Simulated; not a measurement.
# Zn2, a composed functional: a self-consistent calculation at fixed positions

Program: an electronic-structure code (development build), plane waves with its own PAW datasets. The system is an isolated atom, molecule or cluster in a periodic box.

## Input

Lengths are in Å, energies in eV and positions fractional. Keys for the starting density, mixing and convergence are left out.

```yaml
crystal:
  lattice:
    - [12.647564, 0.0, 0.0]
    - [0.0, 12.718138, 0.0]
    - [0.0, 0.0, 12.752438]
  atoms:
    - { symbol: Zn, position: [0.152569, 0.794657, 0.976606] }
    - { symbol: Zn, position: [0.030323, 0.734681, 0.851749] }
kpoints:
  mp_grid: { grid: [1, 1, 1], shift: [0.0, 0.0, 0.0] }
magnetization:
  spin_polarized: false
scf:
  occupations: { method: fermi_dirac }
  lower_state_search: "off"
hamiltonian:
  pseudopotentials: { kind: paw }
  xc: { exchange: rpbe, correlation: pbe }
basis:
  ecutwfc: 420
```

## Result

- Free energy: -6646.9260 eV per cell, -3323.4630 eV per atom (its zero depends on the PAW datasets)
- Energy extrapolated to zero smearing: -6646.9260 eV per cell
- Valence electrons: 24
- k-points at the start of the run: 1
- Spin: not polarised

Electrons near each atom are the smooth valence density's integral over a sphere (radii in Å: Zn 1.40). The spheres may overlap, only waves up to 11 Å⁻¹ are summed, and the values aren't ionic charges.

| Atom | Electrons |
|---|---|
| Zn 1 | 10.97 |
| Zn 2 | 10.97 |

Long-wave Fourier components of the smooth valence density, as its integral over the cell times exp(-iG·r), in electrons:

| h k l | d, Å | Re | Im |
|---|---|---|---|
| 0 0 1 | 12.752 | 18.5 | 11.1 |
| 0 1 0 | 12.718 | 2.11 | 22.9 |
| 1 0 0 | 12.648 | 18.2 | -11.8 |
| 0 1 1 | 9.005 | -8.22 | 17.1 |
| 0 1 -1 | 9.005 | 13.2 | 18.0 |
| 1 0 1 | 8.980 | 16.1 | -0.57 |
| 1 0 -1 | 8.980 | 10.1 | -20.5 |
| 1 1 0 | 8.968 | 11.8 | 15.0 |
| 1 -1 0 | 8.968 | -10.4 | -19.8 |
| 1 1 1 | 7.336 | 1.59 | 12.4 |
| 1 1 -1 | 7.336 | 20.5 | 7.83 |
| 1 -1 1 | 7.336 | 1.05 | -18.5 |
| 1 -1 -1 | 7.336 | -18.6 | -11.4 |
| 0 0 2 | 6.376 | 7.25 | 13.5 |

This state isn't known to be the ground state.
